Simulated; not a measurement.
# Os2Ga4, r2SCAN with spin-orbit coupling: a self-consistent calculation at fixed positions

Program: an electronic-structure code (development build), plane waves with its own PAW datasets. The cell matches entry 1522721 of the Crystallography Open Database, at 1.032 times its volume per atom.

## Input

Lengths are in Å, energies in eV and positions fractional. Keys for the starting density, mixing and convergence are left out.

```yaml
crystal:
  lattice:
    - [0.0, 4.789254, 0.0]
    - [0.0, -2.394627, 4.418946]
    - [4.163822, 2.394627, 0.0]
  atoms:
    - { symbol: Os, position: [0.0, 0.0, 0.0], spin: 2, spin_axis: [0.86687, 0.49854, 0.0] }
    - { symbol: Os, position: [0.25, 0.5, 0.5], spin: 2, spin_axis: [0.86687, 0.49854, 0.0] }
    - { symbol: Ga, position: [0.67, 0.0, 0.66] }
    - { symbol: Ga, position: [0.33, 0.0, 0.34] }
    - { symbol: Ga, position: [0.58, 0.5, 0.84] }
    - { symbol: Ga, position: [0.92, 0.5, 0.16] }
kpoints:
  mp_grid: { grid: [5, 4, 4], shift: [0.5, 0.5, 0.5] }
magnetization:
  noncollinear: true
  spin_orbit: true
scf:
  occupations: { method: fermi_dirac, width: 0.0399 }
hamiltonian:
  pseudopotentials: { kind: paw_fr }
  xc: r2scan
basis:
  ecutwfc: 500
```

## Result

- Free energy: -37898.0962 eV per cell, -6316.3494 eV per atom (its zero depends on the PAW datasets)
- Energy extrapolated to zero smearing: -37898.0962 eV per cell
- Valence electrons: 84
- k-points at the start of the run: 40
- Spin: spinor wavefunctions, with every site's spin moment under 0.01 μB

Electrons near each atom are the smooth valence density's integral over a sphere (radii in Å: Os 1.40, Ga 1.40). The spheres may overlap, only waves up to 11 Å⁻¹ are summed, and the values aren't ionic charges.

| Atom | Electrons |
|---|---|
| Os 1 | 14.91 |
| Os 2 | 14.91 |
| Ga 3 | 12.40 |
| Ga 4 | 12.40 |
| Ga 5 | 12.40 |
| Ga 6 | 12.40 |

Long-wave Fourier components of the smooth valence density, as its integral over the cell times exp(-iG·r), in electrons:

| h k l | d, Å | Re | Im |
|---|---|---|---|
| 1 0 0 | 3.758 | 1.31 | -1.31 |
| 1 0 1 | 3.758 | 1.31 | 1.31 |
| 1 -1 0 | 3.758 | 1.31 | 1.31 |
| 1 -1 1 | 3.758 | 1.31 | -1.31 |
| 0 1 1 | 3.030 | -1.12 | 0.00 |
| 0 1 -1 | 3.030 | -1.12 | 0.00 |
| 1 1 0 | 2.403 | -0.73 | -0.73 |
| 1 1 1 | 2.403 | -0.73 | 0.73 |
| 1 -2 0 | 2.403 | -0.73 | 0.73 |
| 1 -2 1 | 2.403 | -0.73 | -0.73 |
| 1 0 2 | 2.318 | 22.0 | -22.0 |
| 1 0 -1 | 2.318 | 22.0 | 22.0 |
| 1 -1 2 | 2.318 | 22.0 | 22.0 |
| 1 -1 -1 | 2.318 | 22.0 | -22.0 |

This state isn't known to be the ground state.
